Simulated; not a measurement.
# LiInAg2, ωPBEh: a self-consistent calculation at fixed positions

Program: an electronic-structure code (development build), plane waves with its own PAW datasets. The cell is a known structure type with other elements put in, then strained and with its atoms displaced. It was generated, and needn't be a real material.

## Input

Lengths are in Å, energies in eV and positions fractional. Keys for the starting density, mixing and convergence are left out.

```yaml
crystal:
  lattice:
    - [0.011174, 3.466268, 3.377616]
    - [3.306363, 0.02297, 3.36582]
    - [3.228501, 3.37661, 0.100832]
  atoms:
    - { symbol: Li, position: [0.007296, 0.991825, 0.002514] }
    - { symbol: In, position: [0.494092, 0.496869, 0.495806] }
    - { symbol: Ag, position: [0.247906, 0.260071, 0.23622] }
    - { symbol: Ag, position: [0.785584, 0.732695, 0.740917] }
kpoints:
  mp_grid: { grid: [3, 3, 3], shift: [0, 0, 0] }
magnetization:
  spin_polarized: false
scf:
  occupations: { method: fermi_dirac, width: 0.0303 }
hamiltonian:
  pseudopotentials: { kind: paw }
  xc: wpbeh
basis:
  ecutwfc: 420
```

## Result

The hybrid ran on the mesh above. Its free energy and density were then corrected to a 5×5×5 mesh, by adding the change that a PBE run showed between the two meshes.

- Free energy: -20987.0195 eV per cell, -5246.7549 eV per atom (its zero depends on the PAW datasets)
- Valence electrons: 54
- k-points at the start of the run: 14
- Spin: not polarised

Electrons near each atom are the smooth valence density's integral over a sphere (radii in Å: Li 1.40, In 1.40, Ag 1.40). The spheres may overlap, only waves up to 11 Å⁻¹ are summed, and the values aren't ionic charges.

| Atom | Electrons |
|---|---|
| Li 1 | 2.68 |
| In 2 | 11.50 |
| Ag 3 | 18.08 |
| Ag 4 | 18.08 |

Long-wave Fourier components of the smooth valence density, as the integral over the cell of the density times exp(-iG·r), in electrons:

| h k l | d, Å | Re | Im |
|---|---|---|---|
| 1 1 1 | 3.896 | -8.39 | -0.77 |
| 1 0 0 | 3.875 | -3.54 | -0.80 |
| 0 1 0 | 3.862 | -9.51 | -0.13 |
| 0 0 1 | 3.741 | -6.40 | -0.24 |
| 1 0 1 | 3.408 | -16.9 | 1.32 |
| 1 1 0 | 3.319 | -16.8 | 2.72 |
| 0 1 1 | 3.260 | -16.6 | -2.09 |
| 2 1 1 | 2.419 | 28.2 | -1.76 |
| 1 -1 0 | 2.381 | 27.5 | -2.63 |
| 1 2 1 | 2.359 | 27.8 | 0.91 |
| 0 1 -1 | 2.338 | 27.5 | -0.92 |
| 1 1 2 | 2.332 | 27.4 | 1.82 |
| 1 0 -1 | 2.295 | 26.7 | -3.46 |
| 2 0 1 | 2.068 | -7.76 | -0.06 |

This state isn't known to be the ground state.
